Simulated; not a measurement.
# WFeBa2O6, PBE: a self-consistent calculation at fixed positions

Program: an electronic-structure code (development build), plane waves with its own PAW datasets. The cell matches entry 1531103 of the Crystallography Open Database, at 1.026 times its volume per atom.

## Input

Lengths are in Å, energies in eV and positions fractional. Keys for the starting density, mixing and convergence are left out.

```yaml
crystal:
  lattice:
    - [-2.896923, 2.896923, 4.090124]
    - [2.896923, -2.896923, 4.090124]
    - [2.896923, 2.896923, -4.090124]
  atoms:
    - { symbol: W, position: [0.0, 0.0, 0.0] }
    - { symbol: Fe, position: [0.5, 0.5, 0.0] }
    - { symbol: Ba, position: [0.75, 0.25, 0.5] }
    - { symbol: Ba, position: [0.25, 0.75, 0.5] }
    - { symbol: O, position: [0.24, 0.238, 0.478] }
    - { symbol: O, position: [0.238, 0.76, 0.998] }
    - { symbol: O, position: [0.76, 0.762, 0.522] }
    - { symbol: O, position: [0.762, 0.24, 0.002] }
    - { symbol: O, position: [0.236, 0.236, 0.0] }
    - { symbol: O, position: [0.764, 0.764, 0.0] }
kpoints:
  mp_grid: { grid: [4, 4, 5], shift: [0.0, 0.0, 0.0] }
magnetization:
  spin_polarized: false
scf:
  occupations: { method: fermi_dirac }
  lower_state_search: "off"
hamiltonian:
  pseudopotentials: { kind: paw }
  xc: pbe
basis:
  ecutwfc: 420
```

## Result

- Free energy: -30176.6372 eV per cell, -3017.6637 eV per atom (its zero depends on the PAW datasets)
- Energy extrapolated to zero smearing: -30176.6027 eV per cell
- Valence electrons: 86
- k-points at the start of the run: 42
- Spin: not polarised

Electrons near each atom are the smooth valence density's integral over a sphere (radii in Å: W 1.40, Fe 1.40, Ba 1.40, O 0.95). The spheres may overlap, only waves up to 11 Å⁻¹ are summed, and the values aren't ionic charges.

| Atom | Electrons |
|---|---|
| W 1 | 13.29 |
| Fe 2 | 15.48 |
| Ba 3 | 7.39 |
| Ba 4 | 7.39 |
| O 5 | 5.69 |
| O 6 | 5.69 |
| O 7 | 5.69 |
| O 8 | 5.69 |
| O 9 | 5.70 |
| O 10 | 5.70 |

Long-wave Fourier components of the smooth valence density, as its integral over the cell times exp(-iG·r), in electrons:

| h k l | d, Å | Re | Im |
|---|---|---|---|
| 0 1 0 | 4.728 | -0.96 | 0.00 |
| 0 1 -1 | 4.728 | -0.96 | 0.00 |
| 1 0 0 | 4.728 | -0.96 | 0.00 |
| 1 0 -1 | 4.728 | -0.96 | 0.00 |
| 0 0 1 | 4.097 | 22.1 | 0.00 |
| 1 -1 0 | 4.097 | 22.1 | 0.00 |
| 1 1 -1 | 4.090 | 22.2 | 0.00 |
| 1 -1 1 | 2.897 | 15.7 | 0.00 |
| 1 -1 -1 | 2.897 | 15.7 | 0.00 |
| 0 2 -1 | 2.894 | 15.8 | 0.00 |
| 1 1 0 | 2.894 | 15.8 | 0.00 |
| 1 1 -2 | 2.894 | 15.8 | 0.00 |
| 2 0 -1 | 2.894 | 15.8 | 0.00 |
| 0 1 1 | 2.470 | -5.06 | 0.00 |

This state isn't known to be the ground state.
